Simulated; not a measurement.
# SnBi2Sb2S6, r2SCAN: a self-consistent calculation at fixed positions

Program: an electronic-structure code (development build), plane waves with its own PAW datasets. The cell is disordered. It was generated, and needn't be a real material.

## Input

Lengths are in Å, energies in eV and positions fractional. Keys for the starting density, mixing and convergence are left out.

```yaml
crystal:
  lattice:
    - [7.52176, 0.655415, -0.43597]
    - [1.102941, 6.029668, -1.103311]
    - [0.870381, 0.978408, 7.230701]
  atoms:
    - { symbol: Sn, position: [0.769465, 0.622917, 0.821646] }
    - { symbol: Bi, position: [0.481588, 0.129606, 0.041398] }
    - { symbol: Bi, position: [0.95711, 0.071911, 0.983866] }
    - { symbol: Sb, position: [0.429703, 0.978188, 0.605087] }
    - { symbol: Sb, position: [0.685362, 0.623944, 0.277072] }
    - { symbol: S, position: [0.25022, 0.851227, 0.262644] }
    - { symbol: S, position: [0.092489, 0.491178, 0.111692] }
    - { symbol: S, position: [0.353769, 0.639609, 0.884219] }
    - { symbol: S, position: [0.049442, 0.624576, 0.493012] }
    - { symbol: S, position: [0.727282, 0.127622, 0.370812] }
    - { symbol: S, position: [0.015742, 0.189571, 0.570573] }
kpoints:
  mp_grid: { grid: [3, 3, 3], shift: [0.5, 0.0, 0.0] }
magnetization:
  spin_polarized: false
scf:
  occupations: { method: gaussian, width: 0.2221 }
  lower_state_search: "off"
hamiltonian:
  pseudopotentials: { kind: paw }
  xc: r2scan
basis:
  ecutwfc: 500
```

## Result

- Free energy: -49287.2493 eV per cell, -4480.6590 eV per atom (its zero depends on the PAW datasets)
- Energy extrapolated to zero smearing: -49287.1509 eV per cell
- Valence electrons: 110
- k-points at the start of the run: 14
- Spin: not polarised

Electrons near each atom are the smooth valence density's integral over a sphere (radii in Å: Sn 1.40, Bi 1.40, Sb 1.40, S 1.32). The spheres may overlap, only waves up to 11 Å⁻¹ are summed, and the values aren't ionic charges.

| Atom | Electrons |
|---|---|
| Sn 1 | 11.92 |
| Bi 2 | 12.56 |
| Bi 3 | 12.51 |
| Sb 4 | 12.73 |
| Sb 5 | 12.70 |
| S 6 | 4.94 |
| S 7 | 4.96 |
| S 8 | 4.96 |
| S 9 | 4.88 |
| S 10 | 4.98 |
| S 11 | 4.92 |

Long-wave Fourier components of the smooth valence density, as its integral over the cell times exp(-iG·r), in electrons:

| h k l | d, Å | Re | Im |
|---|---|---|---|
| 0 0 1 | 7.321 | 12.2 | -2.67 |
| 1 0 0 | 7.257 | -5.62 | 11.6 |
| 0 1 0 | 5.990 | 11.2 | 7.35 |
| 1 1 0 | 5.399 | -14.7 | -16.6 |
| 1 0 1 | 5.380 | 5.98 | 4.57 |
| 1 0 -1 | 4.954 | -0.18 | 2.05 |
| 0 1 -1 | 4.744 | 0.92 | -11.5 |
| 0 1 1 | 4.535 | -0.38 | -2.88 |
| 1 1 1 | 4.387 | 10.5 | 2.63 |
| 1 1 -1 | 4.304 | 2.12 | 13.2 |
| 1 -1 0 | 4.103 | -4.45 | -8.89 |
| 1 -1 1 | 3.704 | 10.5 | -0.79 |
| 0 0 2 | 3.661 | 7.43 | -0.23 |
| 2 0 0 | 3.628 | 7.33 | 6.22 |

This state isn't known to be the ground state.
